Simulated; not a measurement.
# La4B4, PBE: a self-consistent calculation at fixed positions

Program: an electronic-structure code (development build), plane waves with its own PAW datasets. The cell is a known structure type with other elements put in, at an estimated volume. It was generated, and needn't be a real material.

## Input

Lengths are in Å, energies in eV and positions fractional. Keys for the starting density, mixing and convergence are left out.

```yaml
crystal:
  lattice:
    - [4.190849, 0.0, 0.0]
    - [2.095425, -6.252085, 0.0]
    - [0.0, 0.0, -6.252085]
  atoms:
    - { symbol: La, position: [0.4461, 0.1078, 0.75] }
    - { symbol: La, position: [0.5539, 0.8922, 0.25] }
    - { symbol: B, position: [0.0966, 0.8068, 0.9435] }
    - { symbol: B, position: [0.9034, 0.1932, 0.4435] }
    - { symbol: B, position: [0.9034, 0.1932, 0.0565] }
    - { symbol: B, position: [0.0966, 0.8068, 0.5565] }
    - { symbol: La, position: [0.7264, 0.5472, 0.75] }
    - { symbol: La, position: [0.2736, 0.4528, 0.25] }
kpoints:
  mp_grid: { grid: [5, 3, 3], shift: [0.0, 0.5, 0.0] }
magnetization:
  spin_polarized: false
scf:
  occupations: { method: fermi_dirac, width: 0.0164 }
  lower_state_search: "off"
hamiltonian:
  pseudopotentials: { kind: paw }
  xc: pbe
basis:
  ecutwfc: 420
```

## Result

- Free energy: -25622.0101 eV per cell, -3202.7513 eV per atom (its zero depends on the PAW datasets)
- Energy extrapolated to zero smearing: -25622.0066 eV per cell
- Valence electrons: 56
- k-points at the start of the run: 16
- Spin: not polarised

Electrons near each atom are the smooth valence density's integral over a sphere (radii in Å: La 1.40, B 1.15). The spheres may overlap, only waves up to 11 Å⁻¹ are summed, and the values aren't ionic charges.

| Atom | Electrons |
|---|---|
| La 1 | 8.32 |
| La 2 | 8.32 |
| B 3 | 2.40 |
| B 4 | 2.40 |
| B 5 | 2.40 |
| B 6 | 2.40 |
| La 7 | 8.30 |
| La 8 | 8.30 |

Long-wave Fourier components of the smooth valence density, as its integral over the cell times exp(-iG·r), in electrons:

| h k l | d, Å | Re | Im |
|---|---|---|---|
| 0 1 0 | 6.252 | 0.65 | 0.00 |
| 0 1 1 | 4.421 | 1.55 | 0.00 |
| 0 1 -1 | 4.421 | -1.55 | 0.00 |
| 1 0 0 | 3.974 | -6.49 | 0.00 |
| 1 1 0 | 3.974 | -6.48 | 0.00 |
| 1 0 1 | 3.354 | -5.09 | 0.00 |
| 1 0 -1 | 3.354 | 5.09 | 0.00 |
| 1 1 1 | 3.354 | 5.10 | 0.00 |
| 1 1 -1 | 3.354 | -5.10 | 0.00 |
| 0 2 0 | 3.126 | 4.22 | 0.00 |
| 0 0 2 | 3.126 | -12.4 | 0.00 |
| 1 -1 0 | 2.955 | -2.29 | 0.00 |
| 1 2 0 | 2.955 | -2.29 | 0.00 |
| 0 2 1 | 2.796 | 9.87 | 0.00 |

This state isn't known to be the ground state.
